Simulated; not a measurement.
# Tl4Hf2S6, PBE: a self-consistent calculation at fixed positions

Program: an electronic-structure code (development build), plane waves with its own PAW datasets. The cell is a known structure type with other elements put in, at an estimated volume. It was generated, and needn't be a real material.

## Input

Lengths are in Å, energies in eV and positions fractional. Keys for the starting density, mixing and convergence are left out.

```yaml
crystal:
  lattice:
    - [7.791797, 0.0, 0.0]
    - [0.0, 3.708614, 0.0]
    - [-1.313428, 0.0, 10.064713]
  atoms:
    - { symbol: Tl, position: [0.06445, 0.25, 0.65805] }
    - { symbol: Tl, position: [0.93555, 0.75, 0.34195] }
    - { symbol: Tl, position: [0.74973, 0.25, 0.00293] }
    - { symbol: Tl, position: [0.25027, 0.75, 0.99707] }
    - { symbol: Hf, position: [0.4096, 0.25, 0.33423] }
    - { symbol: Hf, position: [0.5904, 0.75, 0.66577] }
    - { symbol: S, position: [0.13036, 0.25, 0.19044] }
    - { symbol: S, position: [0.86964, 0.75, 0.80956] }
    - { symbol: S, position: [0.45271, 0.25, 0.78917] }
    - { symbol: S, position: [0.54729, 0.75, 0.21083] }
    - { symbol: S, position: [0.69076, 0.25, 0.51355] }
    - { symbol: S, position: [0.30924, 0.75, 0.48645] }
kpoints:
  mp_grid: { grid: [3, 5, 2], shift: [0.5, 0.0, 0.0] }
magnetization:
  spin_polarized: false
scf:
  occupations: { method: methfessel_paxton, width: 0.1681 }
  lower_state_search: "off"
hamiltonian:
  pseudopotentials: { kind: paw }
  xc: pbe
basis:
  ecutwfc: 420
```

## Result

- Free energy: -82643.4978 eV per cell, -6886.9582 eV per atom (its zero depends on the PAW datasets)
- Energy extrapolated to zero smearing: -82643.4979 eV per cell
- Valence electrons: 140
- k-points at the start of the run: 12
- Spin: not polarised

Electrons near each atom are the smooth valence density's integral over a sphere (radii in Å: Tl 1.40, Hf 1.40, S 1.32). The spheres may overlap, only waves up to 11 Å⁻¹ are summed, and the values aren't ionic charges.

| Atom | Electrons |
|---|---|
| Tl 1 | 11.19 |
| Tl 2 | 11.19 |
| Tl 3 | 11.20 |
| Tl 4 | 11.20 |
| Hf 5 | 23.93 |
| Hf 6 | 23.93 |
| S 7 | 5.36 |
| S 8 | 5.36 |
| S 9 | 5.38 |
| S 10 | 5.38 |
| S 11 | 5.44 |
| S 12 | 5.44 |

Long-wave Fourier components of the smooth valence density, as its integral over the cell times exp(-iG·r), in electrons:

| h k l | d, Å | Re | Im |
|---|---|---|---|
| 0 0 1 | 10.065 | -18.4 | 0.00 |
| 1 0 0 | 7.726 | -26.1 | 0.00 |
| 1 0 -1 | 6.552 | 31.5 | 0.00 |
| 1 0 1 | 5.778 | -6.06 | 0.00 |
| 0 0 2 | 5.032 | -15.3 | 0.00 |
| 1 0 -2 | 4.491 | -1.69 | 0.00 |
| 1 0 2 | 3.987 | 21.6 | 0.00 |
| 2 0 0 | 3.863 | 11.5 | 0.00 |
| 2 0 -1 | 3.774 | -55.8 | 0.00 |
| 0 1 1 | 3.480 | -18.7 | 0.00 |
| 0 1 -1 | 3.480 | 18.7 | 0.00 |
| 2 0 1 | 3.460 | 5.86 | 0.00 |
| 0 0 3 | 3.355 | 51.6 | 0.00 |
| 1 1 0 | 3.343 | -11.1 | 0.00 |

This state isn't known to be the ground state.
